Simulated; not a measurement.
# Ba2F2Zn2Sb2, r2SCAN0: a self-consistent calculation at fixed positions

Program: an electronic-structure code (development build), plane waves with its own PAW datasets. The cell matches entry 7203813 of the Crystallography Open Database, at 1.010 times its volume per atom.

## Input

Lengths are in Å, energies in eV and positions fractional. Keys for the starting density, mixing and convergence are left out.

```yaml
crystal:
  lattice:
    - [4.453299, 0.0, 0.0]
    - [0.0, 4.453299, 0.0]
    - [0.0, 0.0, 9.811848]
  atoms:
    - { symbol: Ba, position: [0.75, 0.75, 0.35079] }
    - { symbol: Ba, position: [0.25, 0.25, 0.64921] }
    - { symbol: F, position: [0.25, 0.75, 0.5] }
    - { symbol: F, position: [0.75, 0.25, 0.5] }
    - { symbol: Zn, position: [0.25, 0.75, 0.0] }
    - { symbol: Zn, position: [0.75, 0.25, 0.0] }
    - { symbol: Sb, position: [0.25, 0.25, 0.16604] }
    - { symbol: Sb, position: [0.75, 0.75, 0.83396] }
kpoints:
  mp_grid: { grid: [3, 3, 1], shift: [0, 0, 0] }
magnetization:
  spin_polarized: false
scf:
  occupations: { method: fermi_dirac }
hamiltonian:
  pseudopotentials: { kind: paw }
  xc: r2scan0
basis:
  ecutwfc: 500
```

## Result

The hybrid ran on the mesh above. Its free energy and density were then corrected to a 4×4×2 mesh, by adding the change that an r2SCAN run showed between the two meshes.

- Free energy: -33205.2283 eV per cell, -4150.6535 eV per atom (its zero depends on the PAW datasets)
- Valence electrons: 88
- k-points at the start of the run: 3
- Spin: not polarised

Electrons near each atom are the smooth valence density's integral over a sphere (radii in Å: Ba 1.40, F 0.96, Zn 1.40, Sb 1.40). The spheres may overlap, only waves up to 11 Å⁻¹ are summed, and the values aren't ionic charges.

| Atom | Electrons |
|---|---|
| Ba 1 | 7.32 |
| Ba 2 | 7.32 |
| F 3 | 6.76 |
| F 4 | 6.76 |
| Zn 5 | 11.12 |
| Zn 6 | 11.12 |
| Sb 7 | 13.26 |
| Sb 8 | 13.26 |

Long-wave Fourier components of the smooth valence density, as its integral over the cell times exp(-iG·r), in electrons:

| h k l | d, Å | Re | Im |
|---|---|---|---|
| 0 0 1 | 9.812 | 13.1 | 0.00 |
| 0 0 2 | 4.906 | 17.7 | 0.00 |
| 0 1 1 | 4.055 | -10.7 | 0.00 |
| 0 1 -1 | 4.055 | 10.7 | 0.00 |
| 1 0 1 | 4.055 | -10.7 | 0.00 |
| 1 0 -1 | 4.055 | 10.7 | 0.00 |
| 0 1 2 | 3.297 | -24.4 | 0.00 |
| 0 1 -2 | 3.297 | 24.4 | 0.00 |
| 1 0 2 | 3.297 | -24.4 | 0.00 |
| 1 0 -2 | 3.297 | 24.4 | 0.00 |
| 0 0 3 | 3.271 | -5.64 | 0.00 |
| 1 1 0 | 3.149 | 2.71 | 0.00 |
| 1 -1 0 | 3.149 | -2.71 | 0.00 |
| 1 1 1 | 2.998 | 0.81 | 0.00 |

This state isn't known to be the ground state.
